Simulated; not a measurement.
# Hf2Os2, PBE with spin-orbit coupling: a self-consistent calculation at fixed positions

Program: an electronic-structure code (development build), plane waves with its own PAW datasets. The cell is a crystal's, with a point defect. It was generated, and needn't be a real material.

## Input

Lengths are in Å, energies in eV and positions fractional. Keys for the starting density, mixing and convergence are left out.

```yaml
crystal:
  lattice:
    - [6.479347, 0.034921, 0.026358]
    - [0.01746, 3.313997, 0.119328]
    - [0.013179, 0.119328, 3.196274]
  atoms:
    - { symbol: Hf, position: [0.243793, 0.476683, 0.459561] }
    - { symbol: Os, position: [0.768621, 0.512991, 0.488954], spin: 2, spin_axis: [0.00412, 0.03731, 0.9993] }
    - { symbol: Os, position: [0.012124, 0.992648, 0.008929], spin: 2, spin_axis: [0.00412, 0.03731, 0.9993] }
    - { symbol: Hf, position: [0.522147, 0.044849, 0.950627] }
kpoints:
  mp_grid: { grid: [3, 5, 6], shift: [0.5, 0.0, 0.0] }
magnetization:
  noncollinear: true
  spin_orbit: true
scf:
  occupations: { method: fermi_dirac, width: 0.0449 }
hamiltonian:
  pseudopotentials: { kind: paw_fr }
  xc: pbe
basis:
  ecutwfc: 420
```

## Result

- Free energy: -54307.0950 eV per cell, -13576.7738 eV per atom (its zero depends on the PAW datasets)
- Energy extrapolated to zero smearing: -54307.0830 eV per cell
- Valence electrons: 84
- k-points at the start of the run: 90
- Spin: spinor wavefunctions, with every site's spin moment under 0.01 μB

Electrons near each atom are the smooth valence density's integral over a sphere (radii in Å: Hf 1.40, Os 1.40). The spheres may overlap, only waves up to 11 Å⁻¹ are summed, and the values aren't ionic charges.

| Atom | Electrons |
|---|---|
| Hf 1 | 24.42 |
| Os 2 | 14.84 |
| Os 3 | 14.90 |
| Hf 4 | 24.34 |

Long-wave Fourier components of the smooth valence density, as its integral over the cell times exp(-iG·r), in electrons:

| h k l | d, Å | Re | Im |
|---|---|---|---|
| 1 0 0 | 6.479 | -6.80 | -7.43 |
| 0 1 0 | 3.307 | -0.52 | -6.59 |
| 2 0 0 | 3.240 | -0.55 | -5.86 |
| 0 0 1 | 3.190 | -0.28 | -0.24 |
| 1 1 0 | 2.958 | -11.7 | 15.0 |
| 1 -1 0 | 2.933 | -6.66 | 4.67 |
| 1 0 1 | 2.870 | -13.4 | 3.46 |
| 1 0 -1 | 2.853 | -4.51 | 15.1 |
| 0 1 1 | 2.385 | 41.6 | 5.93 |
| 2 1 0 | 2.326 | 38.6 | -7.09 |
| 2 -1 0 | 2.303 | 40.8 | -3.16 |
| 2 0 1 | 2.282 | 39.6 | 2.64 |
| 2 0 -1 | 2.264 | 37.4 | -12.6 |
| 1 1 1 | 2.248 | -0.84 | -5.32 |

This state isn't known to be the ground state.
